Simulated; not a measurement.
# Rh4Ti4As4, r2SCAN: a self-consistent calculation at fixed positions

Program: an electronic-structure code (development build), plane waves with its own PAW datasets. The cell matches entry 1008991 of the Crystallography Open Database, at 0.982 times its volume per atom.

## Input

Lengths are in Å, energies in eV and positions fractional. Keys for the starting density, mixing and convergence are left out.

```yaml
crystal:
  lattice:
    - [6.295023, 0.0, 0.0]
    - [0.0, 3.792518, 0.0]
    - [0.0, 0.0, 7.342537]
  atoms:
    - { symbol: Rh, position: [0.855, 0.25, 0.064] }
    - { symbol: Rh, position: [0.645, 0.75, 0.564] }
    - { symbol: Rh, position: [0.355, 0.25, 0.436] }
    - { symbol: Rh, position: [0.145, 0.75, 0.936] }
    - { symbol: Ti, position: [0.972, 0.25, 0.684] }
    - { symbol: Ti, position: [0.528, 0.75, 0.184] }
    - { symbol: Ti, position: [0.472, 0.25, 0.816] }
    - { symbol: Ti, position: [0.028, 0.75, 0.316] }
    - { symbol: As, position: [0.243, 0.25, 0.122] }
    - { symbol: As, position: [0.257, 0.75, 0.622] }
    - { symbol: As, position: [0.743, 0.25, 0.378] }
    - { symbol: As, position: [0.757, 0.75, 0.878] }
kpoints:
  mp_grid: { grid: [3, 5, 3], shift: [0.0, 0.0, 0.5] }
magnetization:
  spin_polarized: false
scf:
  occupations: { method: fermi_dirac }
  lower_state_search: "off"
hamiltonian:
  pseudopotentials: { kind: paw }
  xc: r2scan
basis:
  ecutwfc: 500
```

## Result

- Free energy: -55148.3824 eV per cell, -4595.6985 eV per atom (its zero depends on the PAW datasets)
- Energy extrapolated to zero smearing: -55148.3197 eV per cell
- Valence electrons: 176
- k-points at the start of the run: 12
- Spin: not polarised

Electrons near each atom are the smooth valence density's integral over a sphere (radii in Å: Rh 1.40, Ti 1.40, As 1.40). The spheres may overlap, only waves up to 11 Å⁻¹ are summed, and the values aren't ionic charges.

| Atom | Electrons |
|---|---|
| Rh 1 | 16.72 |
| Rh 2 | 16.72 |
| Rh 3 | 16.72 |
| Rh 4 | 16.72 |
| Ti 5 | 10.90 |
| Ti 6 | 10.90 |
| Ti 7 | 10.90 |
| Ti 8 | 10.90 |
| As 9 | 14.75 |
| As 10 | 14.75 |
| As 11 | 14.75 |
| As 12 | 14.75 |

Long-wave Fourier components of the smooth valence density, as its integral over the cell times exp(-iG·r), in electrons:

| h k l | d, Å | Re | Im |
|---|---|---|---|
| 1 0 1 | 4.779 | 18.0 | 0.00 |
| 1 0 -1 | 4.779 | 18.0 | 0.00 |
| 0 0 2 | 3.671 | 13.5 | 0.00 |
| 0 1 1 | 3.370 | -19.4 | 0.00 |
| 0 1 -1 | 3.370 | 19.4 | 0.00 |
| 1 0 2 | 3.171 | -12.1 | 0.00 |
| 1 0 -2 | 3.171 | 12.1 | 0.00 |
| 2 0 0 | 3.147 | -24.1 | 0.00 |
| 1 1 1 | 2.971 | 0.24 | 0.00 |
| 1 1 -1 | 2.971 | 0.24 | 0.00 |
| 1 -1 1 | 2.971 | -0.24 | 0.00 |
| 1 -1 -1 | 2.971 | -0.24 | 0.00 |
| 2 0 1 | 2.893 | 4.56 | 0.00 |
| 2 0 -1 | 2.893 | -4.56 | 0.00 |

This state isn't known to be the ground state.
